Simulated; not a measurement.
# Pb2Au4, a composed functional: a self-consistent calculation at fixed positions

Program: an electronic-structure code (development build), plane waves with its own PAW datasets. The cell is strained, with displaced atoms. It was generated, and needn't be a real material.

## Input

Lengths are in Å, energies in eV and positions fractional. Keys for the starting density, mixing and convergence are left out.

```yaml
crystal:
  lattice:
    - [0.001933, 4.140355, 4.057847]
    - [4.044616, 0.024425, 4.035356]
    - [3.975808, 4.049055, 0.093233]
  atoms:
    - { symbol: Pb, position: [0.008249, 0.004683, 0.941665] }
    - { symbol: Pb, position: [0.278716, 0.287569, 0.16683] }
    - { symbol: Au, position: [0.619462, 0.637093, 0.6154] }
    - { symbol: Au, position: [0.052908, 0.664642, 0.624655] }
    - { symbol: Au, position: [0.673306, 0.57049, 0.103232] }
    - { symbol: Au, position: [0.653321, 0.065053, 0.650073] }
kpoints:
  mp_grid: { grid: [4, 4, 4], shift: [0.5, 0.5, 0.0] }
magnetization:
  spin_polarized: false
scf:
  occupations: { method: fermi_dirac, width: 0.0476 }
  lower_state_search: "off"
hamiltonian:
  pseudopotentials: { kind: paw }
  xc: { exchange: slater, correlation: lda }
basis:
  ecutwfc: 420
```

## Result

- Free energy: -74662.5597 eV per cell, -12443.7600 eV per atom (its zero depends on the PAW datasets)
- Energy extrapolated to zero smearing: -74662.5534 eV per cell
- Valence electrons: 104
- k-points at the start of the run: 32
- Spin: not polarised

Electrons near each atom are the smooth valence density's integral over a sphere (radii in Å: Pb 1.40, Au 1.40). The spheres may overlap, only waves up to 11 Å⁻¹ are summed, and the values aren't ionic charges.

| Atom | Electrons |
|---|---|
| Pb 1 | 11.95 |
| Pb 2 | 11.94 |
| Au 3 | 17.89 |
| Au 4 | 18.17 |
| Au 5 | 17.96 |
| Au 6 | 18.09 |

Long-wave Fourier components of the smooth valence density, as its integral over the cell times exp(-iG·r), in electrons:

| h k l | d, Å | Re | Im |
|---|---|---|---|
| 1 1 1 | 4.699 | -8.09 | -12.4 |
| 1 0 0 | 4.695 | -4.08 | 21.0 |
| 0 1 0 | 4.662 | -9.67 | 14.9 |
| 0 0 1 | 4.556 | -4.26 | 18.7 |
| 1 0 1 | 4.081 | -7.24 | -1.05 |
| 0 1 1 | 4.008 | -13.6 | -1.06 |
| 1 1 0 | 3.998 | -4.94 | 2.48 |
| 2 1 1 | 2.898 | 16.3 | -9.45 |
| 1 -1 0 | 2.884 | 16.2 | -6.67 |
| 1 2 1 | 2.857 | 13.3 | 2.02 |
| 1 1 2 | 2.836 | 11.5 | 5.04 |
| 0 1 -1 | 2.816 | 12.8 | -19.5 |
| 1 0 -1 | 2.806 | 13.7 | -7.86 |
| 2 0 1 | 2.479 | 9.58 | 24.1 |

This state isn't known to be the ground state.
